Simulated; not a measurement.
# Cr2O6K2, r2SCAN: a self-consistent calculation at fixed positions

Program: an electronic-structure code (development build), plane waves with its own PAW datasets. The cell is a known structure type with other elements put in, at an estimated volume. It was generated, and needn't be a real material.

## Input

Lengths are in Å, energies in eV and positions fractional. Keys for the starting density, mixing and convergence are left out.

```yaml
crystal:
  lattice:
    - [0.0, 3.84285174, 3.84285174]
    - [3.84285174, 0.0, 3.84285174]
    - [3.84285174, 3.84285174, 0.0]
  atoms:
    - { symbol: Cr, position: [0.0, 0.0, 0.0], spin: 3.0 }
    - { symbol: Cr, position: [0.5, 0.5, 0.5], spin: 3.0 }
    - { symbol: O, position: [0.75, 0.25, 0.25] }
    - { symbol: O, position: [0.25, 0.75, 0.75] }
    - { symbol: O, position: [0.25, 0.75, 0.25] }
    - { symbol: O, position: [0.75, 0.25, 0.75] }
    - { symbol: O, position: [0.25, 0.25, 0.75] }
    - { symbol: O, position: [0.75, 0.75, 0.25] }
    - { symbol: K, position: [0.25, 0.25, 0.25] }
    - { symbol: K, position: [0.75, 0.75, 0.75] }
kpoints:
  mp_grid: { grid: [4, 4, 4], shift: [0.0, 0.0, 0.0] }
magnetization:
  spin_polarized: true
scf:
  occupations: { method: fermi_dirac, width: 0.0157 }
hamiltonian:
  pseudopotentials: { kind: paw }
  xc: r2scan
basis:
  ecutwfc: 500
```

## Result

- Free energy: -13263.9667 eV per cell, -1326.3967 eV per atom (its zero depends on the PAW datasets)
- Energy extrapolated to zero smearing: -13263.9656 eV per cell
- Valence electrons: 82
- k-points at the start of the run: 8
- Spin: collinear
- Total spin moment of the cell: about 2.0 μB

Electrons near each atom are the smooth valence density's integral over a sphere (radii in Å: Cr 1.40, O 0.95, K 1.40). The spheres may overlap, only waves up to 11 Å⁻¹ are summed, and the values aren't ionic charges. The spin moments are the program's own, from other spheres that don't overlap.

| Atom | Electrons | Spin moment, μB |
|---|---|---|
| Cr 1 | 14.39 | 1.19 |
| Cr 2 | 14.39 | 1.19 |
| O 3 | 5.66 | -0.12 |
| O 4 | 5.66 | -0.12 |
| O 5 | 5.66 | -0.12 |
| O 6 | 5.66 | -0.12 |
| O 7 | 5.66 | -0.12 |
| O 8 | 5.66 | -0.12 |
| K 9 | 7.96 | -0.01 |
| K 10 | 7.96 | -0.01 |

Long-wave Fourier components of the smooth valence density, as its integral over the cell times exp(-iG·r), in electrons:

| h k l | d, Å | Re | Im |
|---|---|---|---|
| 0 1 1 | 3.843 | 18.7 | 0.00 |
| 1 0 1 | 3.843 | 18.7 | 0.00 |
| 1 1 0 | 3.843 | 18.7 | 0.00 |
| 0 1 -1 | 2.717 | 17.8 | 0.00 |
| 1 0 -1 | 2.717 | 17.8 | 0.00 |
| 1 1 2 | 2.717 | 17.8 | 0.00 |
| 1 2 1 | 2.717 | 17.8 | 0.00 |
| 1 -1 0 | 2.717 | 17.8 | 0.00 |
| 2 1 1 | 2.717 | 17.8 | 0.00 |
| 0 0 2 | 2.219 | -13.2 | 0.00 |
| 0 2 0 | 2.219 | -13.2 | 0.00 |
| 2 0 0 | 2.219 | -13.2 | 0.00 |
| 2 2 2 | 2.219 | -13.2 | 0.00 |
| 0 2 2 | 1.921 | 34.8 | 0.00 |

This state isn't known to be the ground state.
